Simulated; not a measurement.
# Eu2, PBE with spin-orbit coupling: a self-consistent calculation at fixed positions

Program: an electronic-structure code (development build), plane waves with its own PAW datasets. The cell is a known structure type with other elements put in, at an estimated volume. It was generated, and needn't be a real material.

## Input

Lengths are in Å, energies in eV and positions fractional. Keys for the starting density, mixing and convergence are left out.

```yaml
crystal:
  lattice:
    - [-4.974552, 5.012482, 5.14299]
    - [2.480058, -2.403493, 2.461529]
    - [2.488806, 2.405023, -2.468747]
  atoms:
    - { symbol: Eu, position: [0.4739905, 0.975247, 0.031839], spin: 6.21, spin_axis: [0.20517, 0.85961, -0.46795] }
    - { symbol: Eu, position: [0.9739905, 0.975247, 0.031839], spin: 6.21, spin_axis: [0.38068, -0.51056, -0.77098] }
kpoints:
  mp_grid: { grid: [3, 5, 5], shift: [0.5, 0.0, 0.5] }
magnetization:
  noncollinear: true
  spin_orbit: true
scf:
  occupations: { method: fermi_dirac }
hamiltonian:
  pseudopotentials: { kind: paw_fr }
  xc: pbe
basis:
  ecutwfc: 420
```

## Result

The moments were held by a constraint that the input above leaves out: spin_locking {"lock_directions": true}.

- Free energy: -17551.0278 eV per cell, -8775.5139 eV per atom (its zero depends on the PAW datasets)
- Energy extrapolated to zero smearing: -17550.9516 eV per cell
- Valence electrons: 34
- k-points at the start of the run: 38
- Spin: spinor wavefunctions
- Total spin moment of the cell: about (4.3, 2.5, -9.1) μB

Electrons near each atom are the smooth valence density's integral over a sphere (radii in Å: Eu 1.40). The spheres may overlap, only waves up to 11 Å⁻¹ are summed, and the values aren't ionic charges. The spin moments are the program's own, under a smooth weight round each atom that overlaps its neighbours', so an atom can show some of a neighbour's spin and they needn't add up to the total.

| Atom | Electrons | Spin moment (x, y, z), μB |
|---|---|---|
| Eu 1 | 14.69 | 1.33, 5.59, -3.03 |
| Eu 2 | 14.69 | 2.47, -3.33, -5.00 |

Long-wave Fourier components of the smooth valence density, as its integral over the cell times exp(-iG·r), in electrons:

| h k l | d, Å | Re | Im |
|---|---|---|---|
| 2 0 0 | 3.588 | 21.0 | 7.12 |
| 2 0 -1 | 3.540 | 19.0 | 11.0 |
| 0 1 0 | 3.530 | 21.7 | 3.40 |
| 0 0 1 | 3.493 | 21.4 | -4.33 |
| 2 -1 0 | 3.491 | 21.4 | 3.71 |
| 0 1 -1 | 3.442 | 20.2 | 7.50 |
| 2 1 -1 | 2.515 | 12.9 | 10.5 |
| 2 -1 -1 | 2.484 | 15.3 | 5.96 |
| 2 -1 1 | 2.454 | 16.2 | -0.47 |
| 4 0 -1 | 2.072 | 8.50 | 9.74 |
| 2 1 0 | 2.068 | 11.4 | 5.98 |
| 4 -1 0 | 2.044 | 11.1 | 6.05 |
| 4 -1 -1 | 2.044 | 9.70 | 8.14 |
| 2 0 1 | 2.043 | 12.6 | 1.60 |
